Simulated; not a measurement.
# Sr2Cu3Se2O2, PBE: a self-consistent calculation at fixed positions

Program: an electronic-structure code (development build), plane waves with its own PAW datasets. The cell is a known structure type with other elements put in, then strained and with its atoms displaced. It was generated, and needn't be a real material.

## Input

Lengths are in Å, energies in eV and positions fractional. Keys for the starting density, mixing and convergence are left out.

```yaml
crystal:
  lattice:
    - [-0.018753, 4.040553, 0.062967]
    - [3.927612, -0.018753, -0.062592]
    - [2.099873, 1.864587, -9.125111]
  atoms:
    - { symbol: Sr, position: [0.564794, 0.556258, 0.822615] }
    - { symbol: Sr, position: [0.40048, 0.423322, 0.184898] }
    - { symbol: Cu, position: [0.994412, 0.969668, 0.01452] }
    - { symbol: Se, position: [0.148406, 0.189324, 0.650141] }
    - { symbol: Se, position: [0.819461, 0.770362, 0.356708] }
    - { symbol: Cu, position: [0.229213, 0.730515, 0.506359] }
    - { symbol: Cu, position: [0.714759, 0.225526, 0.503476] }
    - { symbol: O, position: [0.991783, 0.517753, 0.005861] }
    - { symbol: O, position: [0.515523, 0.033229, 0.991012] }
kpoints:
  mp_grid: { grid: [5, 5, 2], shift: [0.5, 0.5, 0.0] }
magnetization:
  spin_polarized: false
scf:
  occupations: { method: fermi_dirac }
  lower_state_search: "off"
hamiltonian:
  pseudopotentials: { kind: paw }
  xc: pbe
basis:
  ecutwfc: 420
```

## Result

- Free energy: -39042.6033 eV per cell, -4338.0670 eV per atom (its zero depends on the PAW datasets)
- Energy extrapolated to zero smearing: -39042.5641 eV per cell
- Valence electrons: 121
- k-points at the start of the run: 26
- Spin: not polarised

Electrons near each atom are the smooth valence density's integral over a sphere (radii in Å: Sr 1.40, Cu 1.40, Se 1.40, O 0.95). The spheres may overlap, only waves up to 11 Å⁻¹ are summed, and the values aren't ionic charges.

| Atom | Electrons |
|---|---|
| Sr 1 | 8.15 |
| Sr 2 | 8.10 |
| Cu 3 | 19.08 |
| Se 4 | 15.35 |
| Se 5 | 15.34 |
| Cu 6 | 18.83 |
| Cu 7 | 18.80 |
| O 8 | 5.69 |
| O 9 | 5.67 |

Long-wave Fourier components of the smooth valence density, as its integral over the cell times exp(-iG·r), in electrons:

| h k l | d, Å | Re | Im |
|---|---|---|---|
| 0 0 1 | 9.118 | -17.6 | -0.19 |
| 0 0 2 | 4.559 | 44.6 | -4.15 |
| 1 0 0 | 3.970 | 16.9 | 1.24 |
| 1 0 1 | 3.917 | 17.3 | -0.47 |
| 0 1 1 | 3.863 | 21.5 | 2.74 |
| 0 1 0 | 3.813 | 11.4 | 2.69 |
| 1 0 -1 | 3.414 | -6.15 | 0.62 |
| 0 1 2 | 3.347 | -4.03 | -1.30 |
| 1 0 2 | 3.316 | -7.41 | -3.84 |
| 0 1 -1 | 3.251 | -7.06 | 0.10 |
| 0 0 3 | 3.039 | 5.22 | -1.65 |
| 1 -1 0 | 2.827 | 5.73 | -4.60 |
| 1 1 1 | 2.803 | 6.90 | 0.97 |
| 1 0 -2 | 2.750 | 34.6 | 7.49 |

This state isn't known to be the ground state.
